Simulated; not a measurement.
# AsInZn3, PBE: a self-consistent calculation at fixed positions

Program: an electronic-structure code (development build), plane waves with its own PAW datasets. The cell is a known structure type with other elements put in, then strained and with its atoms displaced. It was generated, and needn't be a real material.

## Input

Lengths are in Å, energies in eV and positions fractional. Keys for the starting density, mixing and convergence are left out.

```yaml
crystal:
  lattice:
    - [4.315502, 0.006552, -0.002935]
    - [0.006552, 4.291324, -0.002665]
    - [-0.002935, -0.002665, 4.280949]
  atoms:
    - { symbol: As, position: [0.972783, 0.983022, 0.003665] }
    - { symbol: In, position: [0.521432, 0.489561, 0.495924] }
    - { symbol: Zn, position: [0.999476, 0.506317, 0.516958] }
    - { symbol: Zn, position: [0.503925, 0.00695, 0.508631] }
    - { symbol: Zn, position: [0.553629, 0.483124, 0.018895] }
kpoints:
  mp_grid: { grid: [4, 4, 4], shift: [0.5, 0.0, 0.5] }
magnetization:
  spin_polarized: false
scf:
  occupations: { method: fermi_dirac }
  lower_state_search: "off"
hamiltonian:
  pseudopotentials: { kind: paw }
  xc: pbe
basis:
  ecutwfc: 420
```

## Result

- Free energy: -20401.4965 eV per cell, -4080.2993 eV per atom (its zero depends on the PAW datasets)
- Energy extrapolated to zero smearing: -20401.4442 eV per cell
- Valence electrons: 64
- k-points at the start of the run: 32
- Spin: not polarised

Electrons near each atom are the smooth valence density's integral over a sphere (radii in Å: As 1.40, In 1.40, Zn 1.40). The spheres may overlap, only waves up to 11 Å⁻¹ are summed, and the values aren't ionic charges.

| Atom | Electrons |
|---|---|
| As 1 | 13.87 |
| In 2 | 13.18 |
| Zn 3 | 11.93 |
| Zn 4 | 11.95 |
| Zn 5 | 12.00 |

Long-wave Fourier components of the smooth valence density, as its integral over the cell times exp(-iG·r), in electrons:

| h k l | d, Å | Re | Im |
|---|---|---|---|
| 1 0 0 | 4.316 | -7.02 | 6.90 |
| 0 1 0 | 4.291 | -7.46 | -0.44 |
| 0 0 1 | 4.281 | -7.45 | -0.12 |
| 1 1 0 | 3.048 | 8.73 | 1.19 |
| 1 0 -1 | 3.041 | 9.27 | 1.86 |
| 1 -1 0 | 3.038 | 8.32 | -5.06 |
| 1 0 1 | 3.037 | 10.0 | 4.60 |
| 0 1 -1 | 3.033 | 9.40 | 0.20 |
| 0 1 1 | 3.029 | 9.17 | 1.27 |
| 1 1 -1 | 2.485 | 24.5 | 2.79 |
| 1 1 1 | 2.481 | 24.1 | -2.06 |
| 1 -1 -1 | 2.478 | 24.5 | 1.49 |
| 1 -1 1 | 2.478 | 23.8 | -3.25 |
| 2 0 0 | 2.158 | 31.0 | -3.33 |

This state isn't known to be the ground state.
